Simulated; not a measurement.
# Cl2As2Mg2, PBEsol: a self-consistent calculation at fixed positions

Program: an electronic-structure code (development build), plane waves with its own PAW datasets. The cell is a known structure type with other elements put in, at an estimated volume. It was generated, and needn't be a real material.

## Input

Lengths are in Å, energies in eV and positions fractional. Keys for the starting density, mixing and convergence are left out.

```yaml
crystal:
  lattice:
    - [4.318787, 0.0, 0.0]
    - [0.0, 4.318787, 0.0]
    - [0.0, 0.0, 6.801462]
  atoms:
    - { symbol: Cl, position: [0.0, 0.0, 0.0] }
    - { symbol: Cl, position: [0.5, 0.5, 0.0] }
    - { symbol: As, position: [0.5, 0.0, 0.665] }
    - { symbol: As, position: [0.0, 0.5, 0.335] }
    - { symbol: Mg, position: [0.5, 0.0, 0.25] }
    - { symbol: Mg, position: [0.0, 0.5, 0.75] }
kpoints:
  mp_grid: { grid: [4, 4, 3], shift: [0.0, 0.0, 0.5] }
magnetization:
  spin_polarized: false
scf:
  occupations: { method: methfessel_paxton, width: 0.2748 }
  lower_state_search: "off"
hamiltonian:
  pseudopotentials: { kind: paw }
  xc: pbesol
basis:
  ecutwfc: 420
```

## Result

- Free energy: -15573.3940 eV per cell, -2595.5657 eV per atom (its zero depends on the PAW datasets)
- Energy extrapolated to zero smearing: -15573.3915 eV per cell
- Valence electrons: 64
- k-points at the start of the run: 12
- Spin: not polarised

Electrons near each atom are the smooth valence density's integral over a sphere (radii in Å: Cl 1.28, As 1.40, Mg 1.40). The spheres may overlap, only waves up to 11 Å⁻¹ are summed, and the values aren't ionic charges.

| Atom | Electrons |
|---|---|
| Cl 1 | 6.23 |
| Cl 2 | 6.23 |
| As 3 | 13.69 |
| As 4 | 13.69 |
| Mg 5 | 8.75 |
| Mg 6 | 8.75 |

Long-wave Fourier components of the smooth valence density, as its integral over the cell times exp(-iG·r), in electrons:

| h k l | d, Å | Re | Im |
|---|---|---|---|
| 0 0 1 | 6.801 | -1.80 | 0.00 |
| 0 1 1 | 3.646 | 0.00 | 4.08 |
| 0 1 -1 | 3.646 | 0.00 | -4.08 |
| 1 0 1 | 3.646 | 0.00 | -4.08 |
| 1 0 -1 | 3.646 | 0.00 | 4.08 |
| 0 0 2 | 3.401 | -16.8 | 0.00 |
| 1 1 0 | 3.054 | -27.1 | 0.00 |
| 1 -1 0 | 3.054 | -27.1 | 0.00 |
| 1 1 1 | 2.786 | 15.9 | 0.00 |
| 1 1 -1 | 2.786 | 15.9 | 0.00 |
| 1 -1 1 | 2.786 | 15.9 | 0.00 |
| 1 -1 -1 | 2.786 | 15.9 | 0.00 |
| 0 1 2 | 2.672 | 0.00 | -16.1 |
| 0 1 -2 | 2.672 | 0.00 | 16.1 |

This state isn't known to be the ground state.
